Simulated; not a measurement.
# Re2S, PBE0: a self-consistent calculation at fixed positions

Program: an electronic-structure code (development build), plane waves with its own PAW datasets. The cell is a known structure type with other elements put in, at an estimated volume. It was generated, and needn't be a real material.

## Input

Lengths are in Å, energies in eV and positions fractional. Keys for the starting density, mixing and convergence are left out.

```yaml
crystal:
  lattice:
    - [0.0, 3.265671, 3.265671]
    - [3.265671, 0.0, 3.265671]
    - [3.265671, 3.265671, 0.0]
  atoms:
    - { symbol: Re, position: [0.25, 0.25, 0.25], spin: 2.0 }
    - { symbol: Re, position: [0.75, 0.75, 0.75], spin: 2.0 }
    - { symbol: S, position: [0.0, 0.0, 0.0] }
kpoints:
  mp_grid: { grid: [5, 5, 5], shift: [0, 0, 0] }
magnetization:
  spin_polarized: true
scf:
  occupations: { method: gaussian, width: 0.0311 }
hamiltonian:
  pseudopotentials: { kind: paw }
  xc: pbe0
basis:
  ecutwfc: 420
```

## Result

- Free energy: -22628.7812 eV per cell, -7542.9271 eV per atom (its zero depends on the PAW datasets)
- Energy extrapolated to zero smearing: -22628.7812 eV per cell
- Valence electrons: 36
- k-points at the start of the run: 10
- Spin: collinear
- Total spin moment of the cell: about 0.0 μB

Electrons near each atom are the smooth valence density's integral over a sphere (radii in Å: Re 1.40, S 1.32). The spheres may overlap, only waves up to 11 Å⁻¹ are summed, and the values aren't ionic charges. The spin moments are the program's own, from other spheres that don't overlap.

| Atom | Electrons | Spin moment, μB |
|---|---|---|
| Re 1 | 13.05 | -3.02 |
| Re 2 | 13.05 | 3.02 |
| S 3 | 5.27 | 0.00 |

Long-wave Fourier components of the smooth valence density, as its integral over the cell times exp(-iG·r), in electrons:

| h k l | d, Å | Re | Im |
|---|---|---|---|
| 1 1 1 | 3.771 | 3.47 | 0.00 |
| 0 0 1 | 3.771 | 3.47 | 0.00 |
| 0 1 0 | 3.771 | 3.47 | 0.00 |
| 1 0 0 | 3.771 | 3.47 | 0.00 |
| 0 1 1 | 3.266 | -14.7 | 0.00 |
| 1 0 1 | 3.266 | -14.7 | 0.00 |
| 1 1 0 | 3.266 | -14.7 | 0.00 |
| 1 2 1 | 2.309 | 13.0 | 0.00 |
| 2 1 1 | 2.309 | 13.0 | 0.00 |
| 1 1 2 | 2.309 | 13.0 | 0.00 |
| 1 -1 0 | 2.309 | 13.0 | 0.00 |
| 0 1 -1 | 2.309 | 13.0 | 0.00 |
| 1 0 -1 | 2.309 | 13.0 | 0.00 |
| 2 2 1 | 1.969 | 0.67 | 0.00 |

This state isn't known to be the ground state.
